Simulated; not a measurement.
# Si8Li4Ca4, r2SCAN: a self-consistent calculation at fixed positions

Program: an electronic-structure code (development build), plane waves with its own PAW datasets. The cell is strained, with displaced atoms. It was generated, and needn't be a real material.

## Input

Lengths are in Å, energies in eV and positions fractional. Keys for the starting density, mixing and convergence are left out.

```yaml
crystal:
  lattice:
    - [8.216489, 0.044535, -0.23374]
    - [0.021207, 3.851837, 0.087173]
    - [-0.313117, 0.24523, 10.825371]
  atoms:
    - { symbol: Si, position: [0.237151, 0.305808, 0.434237] }
    - { symbol: Si, position: [0.285544, 0.732796, 0.928547] }
    - { symbol: Si, position: [0.725945, 0.210059, 0.087995] }
    - { symbol: Si, position: [0.75724, 0.802316, 0.576146] }
    - { symbol: Li, position: [0.991686, 0.313258, 0.61497] }
    - { symbol: Li, position: [0.502041, 0.74847, 0.109029] }
    - { symbol: Li, position: [0.497563, 0.182005, 0.865808] }
    - { symbol: Li, position: [0.968957, 0.739322, 0.377268] }
    - { symbol: Si, position: [0.657462, 0.217574, 0.657028] }
    - { symbol: Si, position: [0.82331, 0.74943, 0.179952] }
    - { symbol: Si, position: [0.166947, 0.321854, 0.828483] }
    - { symbol: Si, position: [0.343968, 0.733974, 0.304704] }
    - { symbol: Ca, position: [0.151378, 0.286418, 0.140155] }
    - { symbol: Ca, position: [0.365332, 0.711457, 0.646809] }
    - { symbol: Ca, position: [0.621075, 0.26295, 0.385371] }
    - { symbol: Ca, position: [0.904408, 0.699351, 0.879118] }
kpoints:
  mp_grid: { grid: [3, 5, 2], shift: [0.5, 0.0, 0.5] }
magnetization:
  spin_polarized: false
scf:
  occupations: { method: cold, width: 0.0307 }
  lower_state_search: "off"
hamiltonian:
  pseudopotentials: { kind: paw }
  xc: r2scan
basis:
  ecutwfc: 500
```

## Result

- Free energy: -13223.4808 eV per cell, -826.4675 eV per atom (its zero depends on the PAW datasets)
- Energy extrapolated to zero smearing: -13223.4806 eV per cell
- Valence electrons: 84
- k-points at the start of the run: 15
- Spin: not polarised

Electrons near each atom are the smooth valence density's integral over a sphere (radii in Å: Si 1.40, Li 1.40, Ca 1.40). The spheres may overlap, only waves up to 11 Å⁻¹ are summed, and the values aren't ionic charges.

| Atom | Electrons |
|---|---|
| Si 1 | 3.20 |
| Si 2 | 3.44 |
| Si 3 | 3.44 |
| Si 4 | 3.58 |
| Li 5 | 2.66 |
| Li 6 | 2.83 |
| Li 7 | 2.72 |
| Li 8 | 2.70 |
| Si 9 | 3.56 |
| Si 10 | 3.49 |
| Si 11 | 3.49 |
| Si 12 | 3.27 |
| Ca 13 | 8.40 |
| Ca 14 | 8.43 |
| Ca 15 | 8.46 |
| Ca 16 | 8.41 |

Long-wave Fourier components of the smooth valence density, as the integral over the cell of the density times exp(-iG·r), in electrons:

| h k l | d, Å | Re | Im |
|---|---|---|---|
| 0 0 1 | 10.804 | -0.19 | 0.12 |
| 1 0 0 | 8.206 | -1.34 | -1.96 |
| 1 0 -1 | 6.724 | 9.17 | -3.15 |
| 1 0 1 | 6.360 | 11.3 | -2.16 |
| 0 0 2 | 5.402 | -1.72 | -0.68 |
| 1 0 -2 | 4.636 | 6.69 | 1.74 |
| 1 0 2 | 4.397 | -6.71 | 5.13 |
| 2 0 0 | 4.103 | -3.41 | 0.92 |
| 2 0 -1 | 3.911 | 14.3 | -1.76 |
| 0 1 0 | 3.849 | -6.31 | 0.31 |
| 2 0 1 | 3.764 | -12.8 | 4.39 |
| 0 1 1 | 3.679 | -9.76 | 1.39 |
| 0 0 3 | 3.601 | -1.12 | -0.13 |
| 0 1 -1 | 3.574 | 9.48 | 3.26 |

This state isn't known to be the ground state.
